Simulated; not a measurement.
# O8W2Co2, r2SCAN: a self-consistent calculation at fixed positions

Program: an electronic-structure code (development build), plane waves with its own PAW datasets. The cell is disordered. It was generated, and needn't be a real material.

## Input

Lengths are in Å, energies in eV and positions fractional. Keys for the starting density, mixing and convergence are left out.

```yaml
crystal:
  lattice:
    - [5.755828, 0.270142, 0.698973]
    - [1.048317, 4.804142, -0.064549]
    - [0.258891, 0.350089, 4.960444]
  atoms:
    - { symbol: O, position: [0.805358, 0.344001, 0.506571] }
    - { symbol: O, position: [0.512548, 0.434674, 0.403383] }
    - { symbol: O, position: [0.254781, 0.350306, 0.67444] }
    - { symbol: O, position: [0.223809, 0.681502, 0.486325] }
    - { symbol: W, position: [0.264616, 0.121828, 0.241951] }
    - { symbol: W, position: [0.842577, 0.563713, 0.037095] }
    - { symbol: O, position: [0.531388, 0.085935, 0.580632] }
    - { symbol: O, position: [0.910358, 0.71707, 0.469032] }
    - { symbol: O, position: [0.60066, 0.707659, 0.582937] }
    - { symbol: O, position: [0.879335, 0.999579, 0.218556] }
    - { symbol: Co, position: [0.03242, 0.029009, 0.782912] }
    - { symbol: Co, position: [0.359279, 0.612932, 0.951406] }
kpoints:
  mp_grid: { grid: [3, 4, 4], shift: [0.0, 0.0, 0.0] }
magnetization:
  spin_polarized: false
scf:
  occupations: { method: fermi_dirac }
  lower_state_search: "off"
hamiltonian:
  pseudopotentials: { kind: paw }
  xc: r2scan
basis:
  ecutwfc: 500
```

## Result

- Free energy: -35565.5550 eV per cell, -2963.7963 eV per atom (its zero depends on the PAW datasets)
- Energy extrapolated to zero smearing: -35565.3528 eV per cell
- Valence electrons: 110
- k-points at the start of the run: 26
- Spin: not polarised

Electrons near each atom are the smooth valence density's integral over a sphere (radii in Å: O 0.95, W 1.40, Co 1.39). The spheres may overlap, only waves up to 11 Å⁻¹ are summed, and the values aren't ionic charges.

| Atom | Electrons |
|---|---|
| O 1 | 5.42 |
| O 2 | 5.42 |
| O 3 | 5.45 |
| O 4 | 5.45 |
| W 5 | 11.74 |
| W 6 | 11.73 |
| O 7 | 5.37 |
| O 8 | 5.39 |
| O 9 | 5.42 |
| O 10 | 5.42 |
| Co 11 | 16.33 |
| Co 12 | 16.28 |

Long-wave Fourier components of the smooth valence density, as the integral over the cell of the density times exp(-iG·r), in electrons:

| h k l | d, Å | Re | Im |
|---|---|---|---|
| 1 0 0 | 5.537 | 6.47 | -11.1 |
| 0 0 1 | 4.902 | -2.41 | 6.54 |
| 0 1 0 | 4.753 | -4.36 | 5.34 |
| 1 1 0 | 4.151 | 14.8 | -5.24 |
| 1 0 1 | 4.010 | 9.78 | -2.77 |
| 0 1 1 | 3.453 | -7.96 | 10.0 |
| 1 1 1 | 3.418 | 8.80 | 6.05 |
| 1 0 -1 | 3.404 | -0.21 | -11.4 |
| 0 1 -1 | 3.373 | -2.77 | 4.53 |
| 1 -1 0 | 3.232 | 19.0 | -0.02 |
| 1 1 -1 | 2.966 | 6.60 | -17.1 |
| 1 -1 1 | 2.803 | -6.98 | 14.2 |
| 2 0 0 | 2.768 | -0.38 | 17.2 |
| 2 1 0 | 2.701 | 7.48 | -13.8 |

This state isn't known to be the ground state. Spin polarisation was switched off, and a magnetic state may lie much lower.
